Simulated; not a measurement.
# Cu2Sm2O4, PBE: a self-consistent calculation at fixed positions

Program: an electronic-structure code (development build), plane waves with its own PAW datasets. The cell is strained, with displaced atoms. It was generated, and needn't be a real material.

## Input

Lengths are in Å, energies in eV and positions fractional. Keys for the starting density, mixing and convergence are left out.

```yaml
crystal:
  lattice:
    - [5.519024, 3.082152, -0.097543]
    - [-1.869852, 3.134422, 0.008906]
    - [1.756881, 0.99558, 5.699008]
  atoms:
    - { symbol: Cu, position: [0.997435, 0.006358, 0.997928] }
    - { symbol: Cu, position: [0.498009, 0.494364, 0.001559] }
    - { symbol: Sm, position: [0.998222, 0.484789, 0.49528] }
    - { symbol: Sm, position: [0.498246, 0.000467, 0.500655] }
    - { symbol: O, position: [0.388322, 0.49415, 0.330887] }
    - { symbol: O, position: [0.893204, 0.011564, 0.327337] }
    - { symbol: O, position: [0.105927, 0.00524, 0.663219] }
    - { symbol: O, position: [0.607279, 0.493461, 0.674455] }
kpoints:
  mp_grid: { grid: [3, 5, 3], shift: [0.5, 0.0, 0.0] }
magnetization:
  spin_polarized: false
scf:
  occupations: { method: fermi_dirac }
  lower_state_search: "off"
hamiltonian:
  pseudopotentials: { kind: paw }
  xc: pbe
basis:
  ecutwfc: 420
```

## Result

- Free energy: -32007.8255 eV per cell, -4000.9782 eV per atom (its zero depends on the PAW datasets)
- Energy extrapolated to zero smearing: -32007.1314 eV per cell
- Valence electrons: 94
- k-points at the start of the run: 23
- Spin: not polarised

Electrons near each atom are the smooth valence density's integral over a sphere (radii in Å: Cu 1.40, Sm 1.40, O 0.95). The spheres may overlap, only waves up to 11 Å⁻¹ are summed, and the values aren't ionic charges.

| Atom | Electrons |
|---|---|
| Cu 1 | 18.68 |
| Cu 2 | 18.75 |
| Sm 3 | 13.85 |
| Sm 4 | 13.81 |
| O 5 | 5.69 |
| O 6 | 5.70 |
| O 7 | 5.68 |
| O 8 | 5.69 |

Long-wave Fourier components of the smooth valence density, as its integral over the cell times exp(-iG·r), in electrons:

| h k l | d, Å | Re | Im |
|---|---|---|---|
| 1 0 0 | 5.989 | 0.14 | -0.03 |
| 0 0 1 | 5.729 | -2.07 | -0.35 |
| 1 0 1 | 5.017 | -0.48 | 0.10 |
| 0 1 0 | 3.648 | 0.03 | -3.11 |
| 1 0 -1 | 3.605 | -0.01 | 0.57 |
| 1 -1 0 | 3.156 | 25.9 | 1.35 |
| 2 0 1 | 3.090 | 25.4 | 0.58 |
| 0 1 1 | 3.083 | -0.41 | 0.61 |
| 1 1 0 | 3.077 | 26.0 | -0.66 |
| 0 1 -1 | 3.071 | -0.06 | -0.27 |
| 2 0 0 | 2.994 | 50.1 | 1.27 |
| 1 0 2 | 2.981 | 0.18 | 0.61 |
| 1 -1 1 | 2.979 | 49.4 | 0.20 |
| 1 1 1 | 2.923 | 48.4 | 1.61 |

This state isn't known to be the ground state.
